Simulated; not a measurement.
# VO, PBE0: a self-consistent calculation at fixed positions

Program: an electronic-structure code (development build), plane waves with its own PAW datasets. The cell is a known structure type with other elements put in, at an estimated volume. It was generated, and needn't be a real material.

## Input

Lengths are in Å, energies in eV and positions fractional. Keys for the starting density, mixing and convergence are left out.

```yaml
crystal:
  lattice:
    - [2.980123, 0.0, 0.0]
    - [0.0, 2.980123, 0.0]
    - [0.0, 0.0, 5.165546]
  atoms:
    - { symbol: V, position: [0.0, 0.0, 0.0], spin: 2.0 }
    - { symbol: O, position: [0.5, 0.5, 0.5] }
kpoints:
  mp_grid: { grid: [4, 4, 2], shift: [0, 0, 0] }
magnetization:
  spin_polarized: true
scf:
  occupations: { method: fermi_dirac, width: 0.0187 }
hamiltonian:
  pseudopotentials: { kind: paw }
  xc: pbe0
basis:
  ecutwfc: 420
```

## Result

The hybrid ran on the mesh above. Its free energy and density were then corrected to a 6×6×4 mesh, by adding the change that a PBE run showed between the two meshes.

- Free energy: -3472.8876 eV per cell, -1736.4438 eV per atom (its zero depends on the PAW datasets)
- Valence electrons: 19
- Spin: collinear
- Total spin moment of the cell: about 4.6 μB

Electrons near each atom are the smooth valence density's integral over a sphere (radii in Å: V 1.40, O 0.95). The spheres may overlap, only waves up to 11 Å⁻¹ are summed, and the values aren't ionic charges. The spin moments are the program's own, from other spheres that don't overlap.

| Atom | Electrons | Spin moment, μB |
|---|---|---|
| V 1 | 11.47 | 3.06 |
| O 2 | 5.22 | 1.30 |

Long-wave Fourier components of the smooth valence density, as its integral over the cell times exp(-iG·r), in electrons:

| h k l | d, Å | Re | Im |
|---|---|---|---|
| 0 0 1 | 5.165 | 5.24 | 0.00 |
| 0 1 0 | 2.980 | 3.76 | 0.00 |
| 1 0 0 | 2.980 | 3.76 | 0.00 |
| 0 0 2 | 2.583 | 11.4 | 0.00 |
| 0 1 1 | 2.581 | 11.3 | 0.00 |
| 0 1 -1 | 2.581 | 11.3 | 0.00 |
| 1 0 1 | 2.581 | 11.3 | 0.00 |
| 1 0 -1 | 2.581 | 11.3 | 0.00 |
| 1 1 0 | 2.107 | 9.40 | 0.00 |
| 1 -1 0 | 2.107 | 9.10 | 0.00 |
| 0 1 2 | 1.952 | 3.09 | 0.00 |
| 0 1 -2 | 1.952 | 3.09 | 0.00 |
| 1 0 2 | 1.952 | 3.09 | 0.00 |
| 1 0 -2 | 1.952 | 3.09 | 0.00 |

This state isn't known to be the ground state. A hybrid can settle in a wrong state on a partly filled d or f shell, so these values are doubtful.
